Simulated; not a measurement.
# Al4I2La4, PBE: a self-consistent calculation at fixed positions

Program: an electronic-structure code (development build), plane waves with its own PAW datasets. The cell is a slab in vacuum. It was generated, and needn't be a real material.

## Input

Lengths are in Å, energies in eV and positions fractional. Keys for the starting density, mixing and convergence are left out.

```yaml
crystal:
  lattice:
    - [18.083055, 0.0, 0.0]
    - [0.573511, 4.369146, 0.0]
    - [0.0, 0.0, 14.156853]
  atoms:
    - { symbol: Al, position: [0.987948, 0.552145, 0.094802] }
    - { symbol: Al, position: [0.506188, 0.256005, 0.049568] }
    - { symbol: Al, position: [0.468606, 0.257228, 0.215175] }
    - { symbol: Al, position: [0.965964, 0.018747, 0.166009] }
    - { symbol: I, position: [0.219731, 0.895389, 0.242383] }
    - { symbol: I, position: [0.750557, 0.627938, 0.019721] }
    - { symbol: La, position: [0.119705, 0.935896, 0.026713] }
    - { symbol: La, position: [0.597751, 0.715126, 0.158011] }
    - { symbol: La, position: [0.369842, 0.813691, 0.096342] }
    - { symbol: La, position: [0.85623, 0.574832, 0.236126] }
kpoints:
  mp_grid: { grid: [1, 4, 1], shift: [0.0, 0.5, 0.0] }
magnetization:
  spin_polarized: false
scf:
  occupations: { method: fermi_dirac }
  lower_state_search: "off"
hamiltonian:
  pseudopotentials: { kind: paw }
  xc: pbe
basis:
  ecutwfc: 420
```

## Result

- Free energy: -42173.2606 eV per cell, -4217.3261 eV per atom (its zero depends on the PAW datasets)
- Energy extrapolated to zero smearing: -42173.0218 eV per cell
- Valence electrons: 90
- k-points at the start of the run: 2
- Spin: not polarised

Electrons near each atom are the smooth valence density's integral over a sphere (radii in Å: Al 1.40, I 1.40, La 1.40). The spheres may overlap, only waves up to 11 Å⁻¹ are summed, and the values aren't ionic charges.

| Atom | Electrons |
|---|---|
| Al 1 | 2.09 |
| Al 2 | 1.96 |
| Al 3 | 1.92 |
| Al 4 | 2.12 |
| I 5 | 15.05 |
| I 6 | 15.05 |
| La 7 | 8.11 |
| La 8 | 8.16 |
| La 9 | 8.13 |
| La 10 | 8.17 |

Long-wave Fourier components of the smooth valence density, as the integral over the cell of the density times exp(-iG·r), in electrons:

| h k l | d, Å | Re | Im |
|---|---|---|---|
| 1 0 0 | 17.929 | 1.51 | 0.13 |
| 0 0 1 | 14.157 | 49.7 | -52.9 |
| 1 0 1 | 11.111 | -8.45 | 7.05 |
| 1 0 -1 | 11.111 | 5.06 | 7.49 |
| 2 0 0 | 8.965 | -19.8 | -3.25 |
| 2 0 1 | 7.574 | -7.37 | 5.33 |
| 2 0 -1 | 7.574 | -9.94 | -14.3 |
| 0 0 2 | 7.078 | -1.73 | -32.7 |
| 1 0 2 | 6.584 | -0.81 | 20.3 |
| 1 0 -2 | 6.584 | -2.20 | 6.88 |
| 3 0 0 | 5.976 | -12.3 | -1.70 |
| 2 0 2 | 5.555 | 0.21 | -7.18 |
| 2 0 -2 | 5.555 | 0.05 | -2.45 |
| 3 0 1 | 5.506 | 16.2 | -7.93 |

This state isn't known to be the ground state.
